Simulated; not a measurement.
# Cu2S2, PBE: a self-consistent calculation at fixed positions

Program: an electronic-structure code (development build), plane waves with its own PAW datasets. The cell is a known structure type with other elements put in, at an estimated volume. It was generated, and needn't be a real material.

## Input

Lengths are in Å, energies in eV and positions fractional. Keys for the starting density, mixing and convergence are left out.

```yaml
crystal:
  lattice:
    - [3.78888739, 0.0, 0.0]
    - [-1.89444319, 3.28127557, 0.0]
    - [0.0, 0.0, 6.14940919]
  atoms:
    - { symbol: Cu, position: [0.66667, 0.33333, 0.0], spin: 1, spin_axis: [1.0, 0.0, 0.0] }
    - { symbol: Cu, position: [0.33334, 0.66667, 0.5], spin: 1, spin_axis: [1.0, 0.0, 0.0] }
    - { symbol: S, position: [0.66667, 0.33333, 0.375] }
    - { symbol: S, position: [0.33334, 0.66667, 0.875] }
kpoints:
  mp_grid: { grid: [6, 6, 3], shift: [0.0, 0.0, 0.5] }
magnetization:
  noncollinear: true
  spin_orbit: false
  spin_spiral: { q: [0.0, 0.0, 0.0] }
scf:
  occupations: { method: fermi_dirac, width: 0.0146 }
hamiltonian:
  pseudopotentials: { kind: paw }
  xc: pbe
basis:
  ecutwfc: 420
```

## Result

- Free energy: -15055.0972 eV per cell, -3763.7743 eV per atom (its zero depends on the PAW datasets)
- Energy extrapolated to zero smearing: -15055.0960 eV per cell
- Valence electrons: 50
- k-points at the start of the run: 14
- Spin: spinor wavefunctions, with every site's spin moment under 0.01 μB

Electrons near each atom are the smooth valence density's integral over a sphere (radii in Å: Cu 1.40, S 1.32). The spheres may overlap, only waves up to 11 Å⁻¹ are summed, and the values aren't ionic charges.

| Atom | Electrons |
|---|---|
| Cu 1 | 18.70 |
| Cu 2 | 18.70 |
| S 3 | 5.32 |
| S 4 | 5.32 |

Long-wave Fourier components of the smooth valence density, as its integral over the cell times exp(-iG·r), in electrons:

| h k l | d, Å | Re | Im |
|---|---|---|---|
| 1 0 0 | 3.281 | -18.0 | 0.00 |
| 1 -1 0 | 3.281 | -18.0 | 0.00 |
| 0 1 0 | 3.281 | -18.0 | 0.00 |
| 0 0 2 | 3.075 | 29.3 | 5.38 |
| 0 1 1 | 2.895 | -2.97 | -21.7 |
| 0 1 -1 | 2.895 | 2.97 | -21.7 |
| 1 0 1 | 2.895 | 2.97 | 21.7 |
| 1 0 -1 | 2.895 | -2.97 | 21.7 |
| 1 -1 1 | 2.895 | -2.97 | -21.7 |
| 1 -1 -1 | 2.895 | 2.97 | -21.7 |
| 0 1 2 | 2.244 | -12.4 | -1.26 |
| 0 1 -2 | 2.244 | -12.4 | 1.26 |
| 1 0 2 | 2.244 | -12.4 | -1.26 |
| 1 0 -2 | 2.244 | -12.4 | 1.26 |

This state isn't known to be the ground state.
